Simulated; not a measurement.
# S4Cr2Cu2, PBEsol: a self-consistent calculation at fixed positions

Program: an electronic-structure code (development build), plane waves with its own PAW datasets. The cell is strained, with displaced atoms. It was generated, and needn't be a real material.

## Input

Lengths are in Å, energies in eV and positions fractional. Keys for the starting density, mixing and convergence are left out.

```yaml
crystal:
  lattice:
    - [5.324928, 3.02594, -0.02629]
    - [-1.750705, 2.983901, -0.018798]
    - [1.768228, 0.965649, 6.272611]
  atoms:
    - { symbol: S, position: [0.236196, 0.504535, 0.752629] }
    - { symbol: S, position: [0.741227, 0.903674, 0.776545] }
    - { symbol: Cr, position: [0.131483, 0.061666, 0.619324], spin: 3.0 }
    - { symbol: Cr, position: [0.615469, 0.551088, 0.552918], spin: 3.0 }
    - { symbol: S, position: [0.371387, 0.426529, 0.313025] }
    - { symbol: S, position: [0.850259, 0.052165, 0.388332] }
    - { symbol: Cu, position: [0.994878, 0.029758, 0.040796], spin: 1.0 }
    - { symbol: Cu, position: [0.522973, 0.43579, 0.025828], spin: 1.0 }
kpoints:
  mp_grid: { grid: [3, 5, 3], shift: [0.0, 0.5, 0.0] }
magnetization:
  spin_polarized: true
scf:
  occupations: { method: fermi_dirac, width: 0.0743 }
hamiltonian:
  pseudopotentials: { kind: paw }
  xc: pbesol
basis:
  ecutwfc: 420
```

## Result

- Free energy: -23415.1808 eV per cell, -2926.8976 eV per atom (its zero depends on the PAW datasets)
- Energy extrapolated to zero smearing: -23415.1502 eV per cell
- Valence electrons: 90
- k-points at the start of the run: 23
- Spin: collinear
- Total spin moment of the cell: about -0.4 μB

Electrons near each atom are the smooth valence density's integral over a sphere (radii in Å: S 1.32, Cr 1.40, Cu 1.40). The spheres may overlap, only waves up to 11 Å⁻¹ are summed, and the values aren't ionic charges. The spin moments are the program's own, from other spheres that don't overlap.

| Atom | Electrons | Spin moment, μB |
|---|---|---|
| S 1 | 5.84 | 0.00 |
| S 2 | 5.54 | -0.03 |
| Cr 3 | 13.93 | 1.57 |
| Cr 4 | 13.70 | -2.11 |
| S 5 | 5.82 | 0.01 |
| S 6 | 5.52 | 0.04 |
| Cu 7 | 18.40 | 0.02 |
| Cu 8 | 18.99 | -0.01 |

Long-wave Fourier components of the smooth valence density, as the integral over the cell of the density times exp(-iG·r), in electrons:

| h k l | d, Å | Re | Im |
|---|---|---|---|
| 0 0 1 | 6.281 | 8.74 | 7.26 |
| 1 0 0 | 5.839 | -1.06 | 2.59 |
| 1 0 1 | 5.114 | 4.82 | 3.43 |
| 1 0 -1 | 3.750 | -1.59 | -0.79 |
| 0 1 0 | 3.459 | 0.34 | -10.1 |
| 1 0 2 | 3.197 | -8.60 | 4.62 |
| 0 0 2 | 3.140 | 28.1 | -21.9 |
| 0 1 -1 | 3.044 | 5.42 | -8.80 |
| 2 0 1 | 3.018 | 41.4 | -1.14 |
| 0 1 1 | 3.016 | -1.22 | -5.47 |
| 1 -1 0 | 2.989 | 47.9 | -3.89 |
| 1 1 0 | 2.963 | 37.2 | -6.88 |
| 2 0 0 | 2.920 | 22.6 | -17.3 |
| 1 -1 1 | 2.889 | 11.5 | 1.52 |

This state isn't known to be the ground state.
